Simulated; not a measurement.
# Ag2Si2Ho2, PBE: a self-consistent calculation at fixed positions

Program: an electronic-structure code (development build), plane waves with its own PAW datasets. The cell is a known structure type with other elements put in, then strained and with its atoms displaced. It was generated, and needn't be a real material.

## Input

Lengths are in Å, energies in eV and positions fractional. Keys for the starting density, mixing and convergence are left out.

```yaml
crystal:
  lattice:
    - [4.111372, -0.03345, -0.021893]
    - [-2.084654, 3.693159, 0.103155]
    - [-0.038923, 0.189293, 7.409368]
  atoms:
    - { symbol: Ag, position: [0.31356, 0.646456, 0.244652] }
    - { symbol: Ag, position: [0.684216, 0.362383, 0.753158] }
    - { symbol: Si, position: [0.30671, 0.63846, 0.746346] }
    - { symbol: Si, position: [0.672205, 0.311199, 0.265696] }
    - { symbol: Ho, position: [0.986275, 0.965691, 0.995333] }
    - { symbol: Ho, position: [0.020375, 0.99438, 0.499691] }
kpoints:
  mp_grid: { grid: [5, 5, 3], shift: [0.5, 0.5, 0.5] }
magnetization:
  spin_polarized: false
scf:
  occupations: { method: fermi_dirac }
  lower_state_search: "off"
hamiltonian:
  pseudopotentials: { kind: paw }
  xc: pbe
basis:
  ecutwfc: 420
```

## Result

- Free energy: -39088.3425 eV per cell, -6514.7238 eV per atom (its zero depends on the PAW datasets)
- Energy extrapolated to zero smearing: -39087.6614 eV per cell
- Valence electrons: 88
- k-points at the start of the run: 38
- Spin: not polarised

Electrons near each atom are the smooth valence density's integral over a sphere (radii in Å: Ag 1.40, Si 1.40, Ho 1.40). The spheres may overlap, only waves up to 11 Å⁻¹ are summed, and the values aren't ionic charges.

| Atom | Electrons |
|---|---|
| Ag 1 | 18.49 |
| Ag 2 | 18.55 |
| Si 3 | 3.75 |
| Si 4 | 3.66 |
| Ho 5 | 19.01 |
| Ho 6 | 19.05 |

Long-wave Fourier components of the smooth valence density, as the integral over the cell of the density times exp(-iG·r), in electrons:

| h k l | d, Å | Re | Im |
|---|---|---|---|
| 0 0 1 | 7.402 | 0.52 | 0.55 |
| 0 0 2 | 3.701 | -1.37 | 0.86 |
| 0 1 0 | 3.672 | 10.5 | 4.04 |
| 1 -1 0 | 3.611 | 14.9 | -4.73 |
| 1 0 0 | 3.564 | 17.5 | -0.81 |
| 0 1 1 | 3.358 | 17.8 | 2.27 |
| 1 -1 -1 | 3.289 | -21.6 | -0.71 |
| 1 0 1 | 3.231 | -22.1 | 3.17 |
| 0 1 -1 | 3.226 | -18.9 | 3.39 |
| 1 -1 1 | 3.204 | 21.0 | 2.11 |
| 1 0 -1 | 3.191 | 21.7 | 2.38 |
| 0 1 2 | 2.675 | 40.7 | 3.71 |
| 1 -1 -2 | 2.629 | 34.3 | -4.15 |
| 1 0 2 | 2.588 | 32.1 | 0.40 |

This state isn't known to be the ground state. Spin polarisation was switched off, and a magnetic state may lie much lower.
